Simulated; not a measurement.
# Ni8, LDA: a self-consistent calculation at fixed positions

Program: an electronic-structure code (development build), plane waves with its own PAW datasets. The cell is disordered. It was generated, and needn't be a real material.

## Input

Lengths are in Å, energies in eV and positions fractional. Keys for the starting density, mixing and convergence are left out.

```yaml
crystal:
  lattice:
    - [5.059974, -0.139211, -0.357458]
    - [0.741293, 4.135981, 0.484916]
    - [0.489727, 0.057989, 4.561284]
  atoms:
    - { symbol: Ni, position: [0.795558, 0.291235, 0.593927] }
    - { symbol: Ni, position: [0.896859, 0.105104, 0.152779] }
    - { symbol: Ni, position: [0.155333, 0.969753, 0.751077] }
    - { symbol: Ni, position: [0.36265, 0.465548, 0.715468] }
    - { symbol: Ni, position: [0.907797, 0.612924, 0.001088] }
    - { symbol: Ni, position: [0.705488, 0.807379, 0.527469] }
    - { symbol: Ni, position: [0.545013, 0.990589, 0.945084] }
    - { symbol: Ni, position: [0.275421, 0.807241, 0.301956] }
kpoints:
  mp_grid: { grid: [4, 4, 4], shift: [0.5, 0.0, 0.0] }
magnetization:
  spin_polarized: false
scf:
  occupations: { method: cold, width: 0.0134 }
  lower_state_search: "off"
hamiltonian:
  pseudopotentials: { kind: paw }
  xc: lda
basis:
  ecutwfc: 420
```

## Result

- Free energy: -46181.3307 eV per cell, -5772.6663 eV per atom (its zero depends on the PAW datasets)
- Energy extrapolated to zero smearing: -46181.3307 eV per cell
- Valence electrons: 144
- k-points at the start of the run: 32
- Spin: not polarised

Electrons near each atom are the smooth valence density's integral over a sphere (radii in Å: Ni 1.38). The spheres may overlap, only waves up to 11 Å⁻¹ are summed, and the values aren't ionic charges.

| Atom | Electrons |
|---|---|
| Ni 1 | 18.18 |
| Ni 2 | 18.28 |
| Ni 3 | 18.20 |
| Ni 4 | 17.87 |
| Ni 5 | 17.98 |
| Ni 6 | 18.12 |
| Ni 7 | 18.26 |
| Ni 8 | 17.87 |

Long-wave Fourier components of the smooth valence density, as its integral over the cell times exp(-iG·r), in electrons:

| h k l | d, Å | Re | Im |
|---|---|---|---|
| 1 0 0 | 5.024 | 6.92 | 12.5 |
| 0 0 1 | 4.539 | 2.65 | 20.0 |
| 0 1 0 | 4.146 | 22.8 | 15.0 |
| 1 1 0 | 3.436 | 13.5 | -6.02 |
| 1 0 1 | 3.395 | 13.8 | -13.0 |
| 1 0 -1 | 3.341 | 4.08 | 9.77 |
| 0 1 1 | 3.303 | 19.4 | -10.0 |
| 1 -1 0 | 3.003 | -12.8 | 6.07 |
| 1 1 1 | 2.926 | -25.1 | 2.10 |
| 0 1 -1 | 2.866 | -2.11 | 8.99 |
| 1 -1 -1 | 2.619 | -19.2 | -24.3 |
| 1 1 -1 | 2.584 | -12.6 | 14.3 |
| 2 0 0 | 2.512 | -20.3 | 21.3 |
| 1 -1 1 | 2.404 | -1.59 | 4.44 |

This state isn't known to be the ground state.
